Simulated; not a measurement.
# GaBaGeH, PBE: a self-consistent calculation at fixed positions

Program: an electronic-structure code (development build), plane waves with its own PAW datasets. The cell is strained, with displaced atoms. It was generated, and needn't be a real material.

## Input

Lengths are in Å, energies in eV and positions fractional. Keys for the starting density, mixing and convergence are left out.

```yaml
crystal:
  lattice:
    - [2.218954, 3.868989, -0.008571]
    - [-2.234225, 3.877806, -0.007465]
    - [-0.001331, -0.011148, 5.405058]
  atoms:
    - { symbol: Ga, position: [0.656604, 0.676654, 0.556367] }
    - { symbol: Ba, position: [0.002394, 0.01884, 0.996432] }
    - { symbol: Ge, position: [0.310504, 0.361007, 0.448613] }
    - { symbol: H, position: [0.690942, 0.674021, 0.893694] }
kpoints:
  mp_grid: { grid: [5, 5, 4], shift: [0.0, 0.5, 0.0] }
magnetization:
  spin_polarized: false
scf:
  occupations: { method: fermi_dirac }
  lower_state_search: "off"
hamiltonian:
  pseudopotentials: { kind: paw }
  xc: pbe
basis:
  ecutwfc: 420
```

## Result

- Free energy: -14045.3826 eV per cell, -3511.3456 eV per atom (its zero depends on the PAW datasets)
- Energy extrapolated to zero smearing: -14045.3819 eV per cell
- Valence electrons: 38
- k-points at the start of the run: 51
- Spin: not polarised

Electrons near each atom are the smooth valence density's integral over a sphere (radii in Å: Ga 1.40, Ba 1.40, Ge 1.40, H 0.66). The spheres may overlap, only waves up to 11 Å⁻¹ are summed, and the values aren't ionic charges.

| Atom | Electrons |
|---|---|
| Ga 1 | 12.02 |
| Ba 2 | 7.31 |
| Ge 3 | 12.89 |
| H 4 | 0.66 |

Long-wave Fourier components of the smooth valence density, as its integral over the cell times exp(-iG·r), in electrons:

| h k l | d, Å | Re | Im |
|---|---|---|---|
| 0 0 1 | 5.405 | -14.8 | 0.76 |
| 1 1 0 | 3.873 | -5.99 | -0.41 |
| 0 1 0 | 3.867 | -7.11 | 0.85 |
| 1 0 0 | 3.854 | -5.13 | -1.05 |
| 1 1 -1 | 3.155 | 6.15 | -1.37 |
| 0 1 -1 | 3.148 | 19.1 | -0.98 |
| 0 1 1 | 3.143 | 7.58 | -0.01 |
| 1 1 1 | 3.142 | 18.0 | -2.01 |
| 1 0 -1 | 3.142 | 17.9 | 2.68 |
| 1 0 1 | 3.134 | 5.72 | 1.31 |
| 0 0 2 | 2.703 | 16.5 | 0.65 |
| 1 2 0 | 2.238 | 17.3 | -2.60 |
| 2 1 0 | 2.230 | 17.4 | 0.95 |
| 1 -1 0 | 2.227 | 17.0 | 3.51 |

This state isn't known to be the ground state.
